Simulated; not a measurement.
# MgLi2Pb, PBE: a self-consistent calculation at fixed positions

Program: an electronic-structure code (development build), plane waves with its own PAW datasets. The cell is a crystal's, with a point defect. It was generated, and needn't be a real material.

## Input

Lengths are in Å, energies in eV and positions fractional. Keys for the starting density, mixing and convergence are left out.

```yaml
crystal:
  lattice:
    - [0.007999, 3.367317, 3.366363]
    - [3.360473, 0.021414, 3.352948]
    - [3.365049, 3.358478, 0.016838]
  atoms:
    - { symbol: Mg, position: [0.973844, 0.990441, 0.011137] }
    - { symbol: Li, position: [0.524221, 0.576653, 0.452008] }
    - { symbol: Li, position: [0.261402, 0.258803, 0.19136] }
    - { symbol: Pb, position: [0.725411, 0.727601, 0.765067] }
kpoints:
  mp_grid: { grid: [5, 5, 5], shift: [0.5, 0.0, 0.5] }
magnetization:
  spin_polarized: false
scf:
  occupations: { method: fermi_dirac }
  lower_state_search: "off"
hamiltonian:
  pseudopotentials: { kind: paw }
  xc: pbe
basis:
  ecutwfc: 420
```

## Result

- Free energy: -14240.3456 eV per cell, -3560.0864 eV per atom (its zero depends on the PAW datasets)
- Energy extrapolated to zero smearing: -14240.3387 eV per cell
- Valence electrons: 30
- k-points at the start of the run: 63
- Spin: not polarised

Electrons near each atom are the smooth valence density's integral over a sphere (radii in Å: Mg 1.40, Li 1.40, Pb 1.40). The spheres may overlap, only waves up to 11 Å⁻¹ are summed, and the values aren't ionic charges.

| Atom | Electrons |
|---|---|
| Mg 1 | 9.00 |
| Li 2 | 2.79 |
| Li 3 | 2.62 |
| Pb 4 | 12.26 |

Long-wave Fourier components of the smooth valence density, as the integral over the cell of the density times exp(-iG·r), in electrons:

| h k l | d, Å | Re | Im |
|---|---|---|---|
| 1 1 1 | 3.891 | 7.15 | -5.35 |
| 1 0 0 | 3.878 | 4.03 | 8.88 |
| 0 0 1 | 3.865 | 7.48 | 6.26 |
| 0 1 0 | 3.858 | 4.51 | 8.71 |
| 0 1 1 | 3.359 | -0.87 | -1.43 |
| 1 0 1 | 3.352 | -0.87 | -0.08 |
| 1 1 0 | 3.351 | -1.14 | -1.70 |
| 2 1 1 | 2.381 | 14.2 | 3.43 |
| 1 1 2 | 2.377 | 14.7 | 2.01 |
| 1 2 1 | 2.373 | 14.0 | 2.30 |
| 1 0 -1 | 2.371 | 14.4 | 1.42 |
| 1 -1 0 | 2.368 | 14.9 | 1.24 |
| 0 1 -1 | 2.359 | 14.2 | 0.29 |
| 2 1 2 | 2.029 | 3.83 | 4.53 |

This state isn't known to be the ground state.
